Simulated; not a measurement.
# Cd6Ge5, PBE: a self-consistent calculation at fixed positions

Program: an electronic-structure code (development build), plane waves with its own PAW datasets. The system is an isolated atom, molecule or cluster in a periodic box.

## Input

Lengths are in Å, energies in eV and positions fractional. Keys for the starting density, mixing and convergence are left out.

```yaml
crystal:
  lattice:
    - [11.2252, 0.0, 0.0]
    - [0.0, 13.961553, 0.0]
    - [0.0, 0.0, 13.732674]
  atoms:
    - { symbol: Cd, position: [0.497133502, 0.532018392, 0.456694108] }
    - { symbol: Ge, position: [0.374605933, 0.40635315, 0.556668594] }
    - { symbol: Cd, position: [0.580629301, 0.715626769, 0.498638187] }
    - { symbol: Cd, position: [0.625782201, 0.547214823, 0.289112797] }
    - { symbol: Ge, position: [0.609890821, 0.574455408, 0.620988621] }
    - { symbol: Ge, position: [0.353694542, 0.678228471, 0.501053851] }
    - { symbol: Ge, position: [0.646305458, 0.413468499, 0.418395757] }
    - { symbol: Cd, position: [0.534635317, 0.284373231, 0.504328942] }
    - { symbol: Cd, position: [0.492678407, 0.454740275, 0.710887203] }
    - { symbol: Ge, position: [0.392180368, 0.510388571, 0.294856263] }
    - { symbol: Cd, position: [0.448513129, 0.700383184, 0.671626054] }
kpoints:
  mp_grid: { grid: [1, 1, 1], shift: [0.0, 0.0, 0.0] }
magnetization:
  spin_polarized: false
scf:
  occupations: { method: methfessel_paxton, width: 0.1018 }
  lower_state_search: "off"
hamiltonian:
  pseudopotentials: { kind: paw }
  xc: pbe
basis:
  ecutwfc: 420
```

## Result

- Free energy: -70988.8599 eV per cell, -6453.5327 eV per atom (its zero depends on the PAW datasets)
- Energy extrapolated to zero smearing: -70988.8706 eV per cell
- Valence electrons: 190
- k-points at the start of the run: 1
- Spin: not polarised

Electrons near each atom are the smooth valence density's integral over a sphere (radii in Å: Cd 1.40, Ge 1.40). The spheres may overlap, only waves up to 11 Å⁻¹ are summed, and the values aren't ionic charges.

| Atom | Electrons |
|---|---|
| Cd 1 | 19.20 |
| Ge 2 | 12.72 |
| Cd 3 | 18.82 |
| Cd 4 | 18.76 |
| Ge 5 | 12.89 |
| Ge 6 | 12.69 |
| Ge 7 | 12.89 |
| Cd 8 | 18.77 |
| Cd 9 | 18.79 |
| Ge 10 | 12.57 |
| Cd 11 | 18.77 |

Long-wave Fourier components of the smooth valence density, as its integral over the cell times exp(-iG·r), in electrons:

| h k l | d, Å | Re | Im |
|---|---|---|---|
| 0 1 0 | 13.962 | -126 | 27.4 |
| 0 0 1 | 13.733 | -129 | 6.69 |
| 1 0 0 | 11.225 | -153 | 10.3 |
| 0 1 1 | 9.790 | 68.7 | -9.94 |
| 0 1 -1 | 9.790 | 84.6 | -22.1 |
| 1 1 0 | 8.748 | 103 | -29.3 |
| 1 -1 0 | 8.748 | 96.9 | 12.2 |
| 1 0 1 | 8.691 | 117 | -19.6 |
| 1 0 -1 | 8.691 | 89.7 | 6.08 |
| 1 1 1 | 7.378 | -65.5 | 17.1 |
| 1 1 -1 | 7.378 | -62.3 | 13.3 |
| 1 -1 1 | 7.378 | -72.7 | -8.11 |
| 1 -1 -1 | 7.378 | -41.3 | -7.62 |
| 0 2 0 | 6.981 | 22.6 | -17.0 |

This state isn't known to be the ground state.
